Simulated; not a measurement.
# P4F4Pd2, r2SCAN with spin-orbit coupling: a self-consistent calculation at fixed positions

Program: an electronic-structure code (development build), plane waves with its own PAW datasets. The cell is a known structure type with other elements put in, at an estimated volume. It was generated, and needn't be a real material.

## Input

Lengths are in Å, energies in eV and positions fractional. Keys for the starting density, mixing and convergence are left out.

```yaml
crystal:
  lattice:
    - [5.30089, 0.0, 0.0]
    - [2.650445, -5.796363, 0.0]
    - [0.0, 0.0, -4.921361]
  atoms:
    - { symbol: P, position: [0.2822, 0.7764, 0.75] }
    - { symbol: P, position: [0.7178, 0.2236, 0.25] }
    - { symbol: P, position: [0.0586, 0.2236, 0.25] }
    - { symbol: P, position: [0.9414, 0.7764, 0.75] }
    - { symbol: F, position: [0.4194, 0.1612, 0.75] }
    - { symbol: F, position: [0.5806, 0.8388, 0.25] }
    - { symbol: Pd, position: [0.0, 0.0, 0.0] }
    - { symbol: Pd, position: [0.0, 0.0, 0.5] }
    - { symbol: F, position: [0.7118, 0.5764, 0.75] }
    - { symbol: F, position: [0.2882, 0.4236, 0.25] }
kpoints:
  mp_grid: { grid: [4, 3, 4], shift: [0.5, 0.5, 0.5] }
magnetization:
  noncollinear: true
  spin_orbit: true
scf:
  occupations: { method: gaussian, width: 0.0264 }
hamiltonian:
  pseudopotentials: { kind: paw_fr }
  xc: r2scan
basis:
  ecutwfc: 500
```

## Result

- Free energy: -20212.2792 eV per cell, -2021.2279 eV per atom (its zero depends on the PAW datasets)
- Energy extrapolated to zero smearing: -20212.2792 eV per cell
- Valence electrons: 84
- k-points at the start of the run: 12
- Spin: spinor wavefunctions, with every site's spin moment under 0.01 μB

Electrons near each atom are the smooth valence density's integral over a sphere (radii in Å: P 1.39, F 0.96, Pd 1.40). The spheres may overlap, only waves up to 11 Å⁻¹ are summed, and the values aren't ionic charges.

| Atom | Electrons |
|---|---|
| P 1 | 6.26 |
| P 2 | 6.26 |
| P 3 | 6.26 |
| P 4 | 6.26 |
| F 5 | 6.62 |
| F 6 | 6.62 |
| Pd 7 | 18.97 |
| Pd 8 | 18.97 |
| F 9 | 6.63 |
| F 10 | 6.63 |

Long-wave Fourier components of the smooth valence density, as its integral over the cell times exp(-iG·r), in electrons:

| h k l | d, Å | Re | Im |
|---|---|---|---|
| 0 1 0 | 5.796 | 29.5 | 0.00 |
| 1 0 0 | 4.821 | 20.3 | 0.00 |
| 1 1 0 | 4.821 | 20.3 | 0.00 |
| 0 1 1 | 3.752 | -4.78 | 0.00 |
| 0 1 -1 | 3.752 | 4.78 | 0.00 |
| 1 0 1 | 3.444 | -2.44 | 0.00 |
| 1 0 -1 | 3.444 | 2.44 | 0.00 |
| 1 1 1 | 3.444 | 2.44 | 0.00 |
| 1 1 -1 | 3.444 | -2.44 | 0.00 |
| 1 -1 0 | 3.123 | 28.6 | 0.00 |
| 1 2 0 | 3.123 | 28.6 | 0.00 |
| 0 2 0 | 2.898 | 18.0 | 0.00 |
| 2 1 0 | 2.650 | 39.6 | 0.00 |
| 1 2 1 | 2.637 | -20.3 | 0.00 |

This state isn't known to be the ground state.
